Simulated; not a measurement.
# Bi2YIO4, r2SCAN: a self-consistent calculation at fixed positions

Program: an electronic-structure code (development build), plane waves with its own PAW datasets. The cell is strained, with displaced atoms. It was generated, and needn't be a real material.

## Input

Lengths are in Å, energies in eV and positions fractional. Keys for the starting density, mixing and convergence are left out.

```yaml
crystal:
  lattice:
    - [3.891258, -0.024759, -0.057651]
    - [-0.024759, 3.933498, 0.011902]
    - [-0.141283, 0.029167, 9.289554]
  atoms:
    - { symbol: Bi, position: [0.556247, 0.498761, 0.751758] }
    - { symbol: Bi, position: [0.501335, 0.496739, 0.269956] }
    - { symbol: "Y", position: [0.060846, 0.971036, 0.9848] }
    - { symbol: I, position: [0.956844, 0.99524, 0.501763] }
    - { symbol: O, position: [0.50181, 0.039123, 0.859356] }
    - { symbol: O, position: [0.028122, 0.528788, 0.857166] }
    - { symbol: O, position: [0.510416, 0.028213, 0.153517] }
    - { symbol: O, position: [0.036982, 0.495992, 0.12461] }
kpoints:
  mp_grid: { grid: [5, 5, 2], shift: [0.0, 0.0, 0.0] }
magnetization:
  spin_polarized: false
scf:
  occupations: { method: gaussian, width: 0.09 }
  lower_state_search: "off"
hamiltonian:
  pseudopotentials: { kind: paw }
  xc: r2scan
basis:
  ecutwfc: 500
```

## Result

- Free energy: -38489.1243 eV per cell, -4811.1405 eV per atom (its zero depends on the PAW datasets)
- Energy extrapolated to zero smearing: -38489.1243 eV per cell
- Valence electrons: 82
- k-points at the start of the run: 26
- Spin: not polarised

Electrons near each atom are the smooth valence density's integral over a sphere (radii in Å: Bi 1.40, Y 1.40, I 1.40, O 0.95). The spheres may overlap, only waves up to 11 Å⁻¹ are summed, and the values aren't ionic charges.

| Atom | Electrons |
|---|---|
| Bi 1 | 12.88 |
| Bi 2 | 12.68 |
| Y 3 | 9.11 |
| I 4 | 15.17 |
| O 5 | 5.81 |
| O 6 | 5.83 |
| O 7 | 5.71 |
| O 8 | 5.69 |

Long-wave Fourier components of the smooth valence density, as the integral over the cell of the density times exp(-iG·r), in electrons:

| h k l | d, Å | Re | Im |
|---|---|---|---|
| 0 0 1 | 9.286 | 7.23 | 1.32 |
| 0 0 2 | 4.643 | -4.74 | 4.06 |
| 0 1 0 | 3.933 | -0.78 | -0.03 |
| 1 0 0 | 3.890 | -1.05 | 2.51 |
| 0 1 1 | 3.629 | -5.85 | -0.02 |
| 1 0 -1 | 3.627 | -0.89 | -8.50 |
| 0 1 -1 | 3.614 | -4.19 | -0.05 |
| 1 0 1 | 3.550 | -6.38 | -4.75 |
| 0 0 3 | 3.095 | -18.4 | 1.03 |
| 1 0 -2 | 3.027 | 31.0 | -0.25 |
| 0 1 2 | 3.010 | 28.6 | 0.65 |
| 0 1 -2 | 2.993 | 29.8 | 2.71 |
| 1 0 2 | 2.939 | 30.7 | -3.50 |
| 1 -1 0 | 2.783 | 10.2 | -3.50 |

This state isn't known to be the ground state.
